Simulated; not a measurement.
# Pt6Eu2P2Ir4Ge4, PBE: a self-consistent calculation at fixed positions

Program: an electronic-structure code (development build), plane waves with its own PAW datasets. The cell is a stack of two films. It was generated, and needn't be a real material.

## Input

Lengths are in Å, energies in eV and positions fractional. Keys for the starting density, mixing and convergence are left out.

```yaml
crystal:
  lattice:
    - [6.058168, -0.045292, -0.102412]
    - [-0.047964, 6.083205, 0.009498]
    - [-0.170407, 0.014924, 9.568185]
  atoms:
    - { symbol: Pt, position: [0.783947, 0.042504, 0.415512] }
    - { symbol: Pt, position: [0.273756, 0.530353, 0.250336] }
    - { symbol: Pt, position: [0.028843, 0.781982, 0.061951] }
    - { symbol: Pt, position: [0.025985, 0.279803, 0.064509] }
    - { symbol: Pt, position: [0.52921, 0.291352, 0.065095] }
    - { symbol: Pt, position: [0.544917, 0.796493, 0.064478] }
    - { symbol: Eu, position: [0.774353, 0.533637, 0.340451] }
    - { symbol: Eu, position: [0.290622, 0.046767, 0.323642] }
    - { symbol: P, position: [0.778595, 0.030821, 0.177454] }
    - { symbol: P, position: [0.279003, 0.551253, 0.496999] }
    - { symbol: Ir, position: [0.57726, 0.606708, 0.875596] }
    - { symbol: Ir, position: [0.543246, 0.978605, 0.68836] }
    - { symbol: Ir, position: [0.062707, 0.094587, 0.69292] }
    - { symbol: Ir, position: [0.089346, 0.468482, 0.883294] }
    - { symbol: Ge, position: [0.777331, 0.198845, 0.883137] }
    - { symbol: Ge, position: [0.385344, 0.390934, 0.674242] }
    - { symbol: Ge, position: [0.893862, 0.69275, 0.690055] }
    - { symbol: Ge, position: [0.258089, 0.864663, 0.877894] }
kpoints:
  mp_grid: { grid: [3, 3, 2], shift: [0.5, 0.0, 0.5] }
magnetization:
  spin_polarized: false
scf:
  occupations: { method: fermi_dirac }
  lower_state_search: "off"
hamiltonian:
  pseudopotentials: { kind: paw }
  xc: pbe
basis:
  ecutwfc: 420
```

## Result

- Free energy: -159089.3804 eV per cell, -8838.2989 eV per atom (its zero depends on the PAW datasets)
- Energy extrapolated to zero smearing: -159088.3352 eV per cell
- Valence electrons: 276
- k-points at the start of the run: 9
- Spin: not polarised

Electrons near each atom are the smooth valence density's integral over a sphere (radii in Å: Pt 1.40, Eu 1.40, P 1.39, Ir 1.40, Ge 1.40). The spheres may overlap, only waves up to 11 Å⁻¹ are summed, and the values aren't ionic charges.

| Atom | Electrons |
|---|---|
| Pt 1 | 16.97 |
| Pt 2 | 17.04 |
| Pt 3 | 17.11 |
| Pt 4 | 17.64 |
| Pt 5 | 17.05 |
| Pt 6 | 17.52 |
| Eu 7 | 14.65 |
| Eu 8 | 14.67 |
| P 9 | 5.33 |
| P 10 | 4.78 |
| Ir 11 | 16.41 |
| Ir 12 | 15.72 |
| Ir 13 | 15.83 |
| Ir 14 | 16.56 |
| Ge 15 | 13.39 |
| Ge 16 | 13.29 |
| Ge 17 | 12.83 |
| Ge 18 | 13.41 |

Long-wave Fourier components of the smooth valence density, as its integral over the cell times exp(-iG·r), in electrons:

| h k l | d, Å | Re | Im |
|---|---|---|---|
| 0 0 1 | 9.564 | 50.0 | 10.5 |
| 0 1 0 | 6.083 | -0.77 | -0.75 |
| 1 0 0 | 6.055 | 0.71 | -1.46 |
| 1 0 -1 | 5.198 | 3.02 | -8.77 |
| 0 1 1 | 5.139 | -20.8 | 12.1 |
| 0 1 -1 | 5.126 | -16.4 | -0.69 |
| 1 0 1 | 5.037 | -0.23 | -4.69 |
| 0 0 2 | 4.782 | -11.5 | 5.05 |
| 1 -1 0 | 4.324 | 0.24 | 16.0 |
| 1 1 0 | 4.259 | 0.62 | 4.21 |
| 1 -1 -1 | 3.980 | -15.4 | 2.75 |
| 1 1 -1 | 3.923 | 6.26 | -11.1 |
| 1 -1 1 | 3.901 | -17.5 | 9.48 |
| 1 1 1 | 3.858 | 16.2 | -15.9 |

This state isn't known to be the ground state.
